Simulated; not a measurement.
# SmIn3, PBE: a self-consistent calculation at fixed positions

Program: an electronic-structure code (development build), plane waves with its own PAW datasets. The cell is a known structure type with other elements put in, at an estimated volume. It was generated, and needn't be a real material.

## Input

Lengths are in Å, energies in eV and positions fractional. Keys for the starting density, mixing and convergence are left out.

```yaml
crystal:
  lattice:
    - [4.710331, 0.0, 0.0]
    - [0.0, 4.710331, 0.0]
    - [0.0, 0.0, 4.710331]
  atoms:
    - { symbol: Sm, position: [0.0, 0.0, 0.0] }
    - { symbol: In, position: [0.0, 0.5, 0.5] }
    - { symbol: In, position: [0.5, 0.0, 0.5] }
    - { symbol: In, position: [0.5, 0.5, 0.0] }
kpoints:
  mp_grid: { grid: [4, 4, 4], shift: [0.0, 0.0, 0.0] }
magnetization:
  spin_polarized: false
scf:
  occupations: { method: fermi_dirac, width: 0.0609 }
  lower_state_search: "off"
hamiltonian:
  pseudopotentials: { kind: paw }
  xc: pbe
basis:
  ecutwfc: 420
```

## Result

- Free energy: -25035.1906 eV per cell, -6258.7977 eV per atom (its zero depends on the PAW datasets)
- Energy extrapolated to zero smearing: -25035.0311 eV per cell
- Valence electrons: 55
- k-points at the start of the run: 10
- Spin: not polarised

Electrons near each atom are the smooth valence density's integral over a sphere (radii in Å: Sm 1.40, In 1.40). The spheres may overlap, only waves up to 11 Å⁻¹ are summed, and the values aren't ionic charges.

| Atom | Electrons |
|---|---|
| Sm 1 | 13.71 |
| In 2 | 11.44 |
| In 3 | 11.44 |
| In 4 | 11.44 |

Long-wave Fourier components of the smooth valence density, as its integral over the cell times exp(-iG·r), in electrons:

| h k l | d, Å | Re | Im |
|---|---|---|---|
| 0 0 1 | 4.710 | 1.90 | 0.00 |
| 0 1 0 | 4.710 | 1.90 | 0.00 |
| 1 0 0 | 4.710 | 1.90 | 0.00 |
| 0 1 1 | 3.331 | 1.20 | 0.00 |
| 0 1 -1 | 3.331 | 1.20 | 0.00 |
| 1 0 1 | 3.331 | 1.20 | 0.00 |
| 1 0 -1 | 3.331 | 1.20 | 0.00 |
| 1 1 0 | 3.331 | 1.20 | 0.00 |
| 1 -1 0 | 3.331 | 1.20 | 0.00 |
| 1 1 1 | 2.720 | 28.3 | 0.00 |
| 1 1 -1 | 2.720 | 28.3 | 0.00 |
| 1 -1 1 | 2.720 | 28.3 | 0.00 |
| 1 -1 -1 | 2.720 | 28.3 | 0.00 |
| 0 0 2 | 2.355 | 24.2 | 0.00 |

This state isn't known to be the ground state.
